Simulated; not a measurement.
# Ho2S4Cs2, PBE +U: a self-consistent calculation at fixed positions

Program: an electronic-structure code (development build), plane waves with its own PAW datasets. The cell is a known structure type with other elements put in, at an estimated volume. It was generated, and needn't be a real material.

## Input

Lengths are in Å, energies in eV and positions fractional. Keys for the starting density, mixing and convergence are left out.

```yaml
crystal:
  lattice:
    - [0.0, 7.07167536, 0.0]
    - [4.08283829, 0.0, 0.0]
    - [0.0, -2.35722545, 7.70113296]
  atoms:
    - { symbol: Ho, position: [0.0, 0.5, 0.5], spin: 4.0 }
    - { symbol: Ho, position: [0.5, 0.0, 0.5], spin: -4.0 }
    - { symbol: S, position: [0.2309, 0.0, 0.6927], spin: 0.0 }
    - { symbol: S, position: [0.7309, 0.5, 0.6927], spin: 0.0 }
    - { symbol: S, position: [0.2691, 0.5, 0.3073], spin: 0.0 }
    - { symbol: S, position: [0.7691, 0.0, 0.3073], spin: 0.0 }
    - { symbol: Cs, position: [0.0, 0.0, 0.0], spin: 0.0 }
    - { symbol: Cs, position: [0.5, 0.5, 0.0], spin: 0.0 }
kpoints:
  mp_grid: { grid: [3, 5, 3], shift: [0.5, 0.0, 0.5] }
magnetization:
  spin_polarized: true
scf:
  occupations: { method: fermi_dirac }
hamiltonian:
  pseudopotentials: { kind: paw }
  xc: pbe
  hubbard:
    projectors: all-electron-ortho-atomic
    sites: [{ species: Ho, l: f, u_eff: 4.73 }]
basis:
  ecutwfc: 420
```

## Result

- Free energy: -37601.5805 eV per cell, -4700.1976 eV per atom (its zero depends on the PAW datasets)
- Energy extrapolated to zero smearing: -37601.5804 eV per cell
- Valence electrons: 84
- k-points at the start of the run: 23 (the crystal's symmetry wasn't imposed)
- Spin: collinear
- Total spin moment of the cell: about 0.0 μB

Electrons near each atom are the smooth valence density's integral over a sphere (radii in Å: Ho 1.40, S 1.32, Cs 1.40). The spheres may overlap, only waves up to 11 Å⁻¹ are summed, and the values aren't ionic charges. The spin moments are the program's own, from other spheres that don't overlap.

| Atom | Electrons | Spin moment, μB |
|---|---|---|
| Ho 1 | 18.68 | 3.97 |
| Ho 2 | 18.68 | -3.97 |
| S 3 | 5.39 | 0.00 |
| S 4 | 5.39 | 0.00 |
| S 5 | 5.39 | 0.00 |
| S 6 | 5.39 | 0.00 |
| Cs 7 | 6.73 | 0.00 |
| Cs 8 | 6.73 | 0.00 |

Long-wave Fourier components of the smooth valence density, as its integral over the cell times exp(-iG·r), in electrons:

| h k l | d, Å | Re | Im |
|---|---|---|---|
| 0 0 1 | 7.701 | -31.2 | 0.00 |
| 0 0 2 | 3.851 | 28.4 | 0.00 |
| 1 1 0 | 3.495 | -19.8 | 0.00 |
| 1 -1 0 | 3.495 | -19.8 | 0.00 |
| 2 0 -1 | 3.495 | -19.8 | 0.00 |
| 1 1 -1 | 3.381 | 23.6 | 0.00 |
| 1 -1 -1 | 3.381 | 23.6 | 0.00 |
| 2 0 0 | 3.381 | 23.6 | 0.00 |
| 1 1 1 | 3.016 | 42.6 | 0.00 |
| 1 -1 1 | 3.016 | 42.6 | 0.00 |
| 2 0 -2 | 3.016 | 42.6 | 0.00 |
| 1 1 -2 | 2.808 | -15.0 | 0.00 |
| 1 -1 -2 | 2.808 | -15.0 | 0.00 |
| 2 0 1 | 2.808 | -15.0 | 0.00 |

This state isn't known to be the ground state. An open f shell has many self-consistent states, and a run often ends in a higher one.
